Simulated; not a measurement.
# Na4Pd2Br2, r2SCAN: a self-consistent calculation at fixed positions

Program: an electronic-structure code (development build), plane waves with its own PAW datasets. The cell is a known structure type with other elements put in, at an estimated volume. It was generated, and needn't be a real material.

## Input

Lengths are in Å, energies in eV and positions fractional. Keys for the starting density, mixing and convergence are left out.

```yaml
crystal:
  lattice:
    - [4.02110921, 0.0, 0.0]
    - [0.0, 6.85386253, 0.0]
    - [0.0, -2.34944983, 6.55127578]
  atoms:
    - { symbol: Na, position: [0.02037, 0.76842, 0.25537] }
    - { symbol: Na, position: [0.52121, 0.76797, 0.75364] }
    - { symbol: Na, position: [0.02121, 0.23203, 0.74636] }
    - { symbol: Na, position: [0.52037, 0.23158, 0.24463] }
    - { symbol: Pd, position: [0.52013, 0.50073, 0.00034] }
    - { symbol: Pd, position: [0.02013, 0.49927, 0.49966] }
    - { symbol: Br, position: [0.02162, 0.99945, 0.99954] }
    - { symbol: Br, position: [0.52162, 0.00055, 0.50046] }
kpoints:
  mp_grid: { grid: [5, 3, 3], shift: [0.5, 0.0, 0.5] }
magnetization:
  spin_polarized: false
scf:
  occupations: { method: fermi_dirac }
  lower_state_search: "off"
hamiltonian:
  pseudopotentials: { kind: paw }
  xc: r2scan
basis:
  ecutwfc: 500
```

## Result

- Free energy: -25515.8243 eV per cell, -3189.4780 eV per atom (its zero depends on the PAW datasets)
- Energy extrapolated to zero smearing: -25515.8071 eV per cell
- Valence electrons: 86
- k-points at the start of the run: 15
- Spin: not polarised

Electrons near each atom are the smooth valence density's integral over a sphere (radii in Å: Na 1.40, Pd 1.40, Br 1.40). The spheres may overlap, only waves up to 11 Å⁻¹ are summed, and the values aren't ionic charges.

| Atom | Electrons |
|---|---|
| Na 1 | 8.38 |
| Na 2 | 8.38 |
| Na 3 | 8.38 |
| Na 4 | 8.38 |
| Pd 5 | 17.15 |
| Pd 6 | 17.15 |
| Br 7 | 6.21 |
| Br 8 | 6.21 |

Long-wave Fourier components of the smooth valence density, as its integral over the cell times exp(-iG·r), in electrons:

| h k l | d, Å | Re | Im |
|---|---|---|---|
| 0 0 1 | 6.551 | 0.00 | -0.03 |
| 0 1 0 | 6.452 | -17.4 | 0.00 |
| 0 1 -1 | 5.648 | 0.00 | -0.05 |
| 0 1 1 | 3.975 | 0.00 | 0.04 |
| 1 0 1 | 3.427 | -19.2 | 2.38 |
| 1 0 -1 | 3.427 | -19.2 | 2.38 |
| 0 1 -2 | 3.424 | -20.2 | 0.00 |
| 1 1 0 | 3.413 | -0.08 | -0.09 |
| 1 -1 0 | 3.413 | 0.08 | 0.09 |
| 0 2 -1 | 3.381 | 0.00 | -0.16 |
| 1 1 -1 | 3.276 | 4.41 | -0.51 |
| 1 -1 1 | 3.276 | 4.41 | -0.51 |
| 0 0 2 | 3.276 | 4.39 | 0.00 |
| 0 2 0 | 3.226 | 4.75 | 0.00 |

This state isn't known to be the ground state.
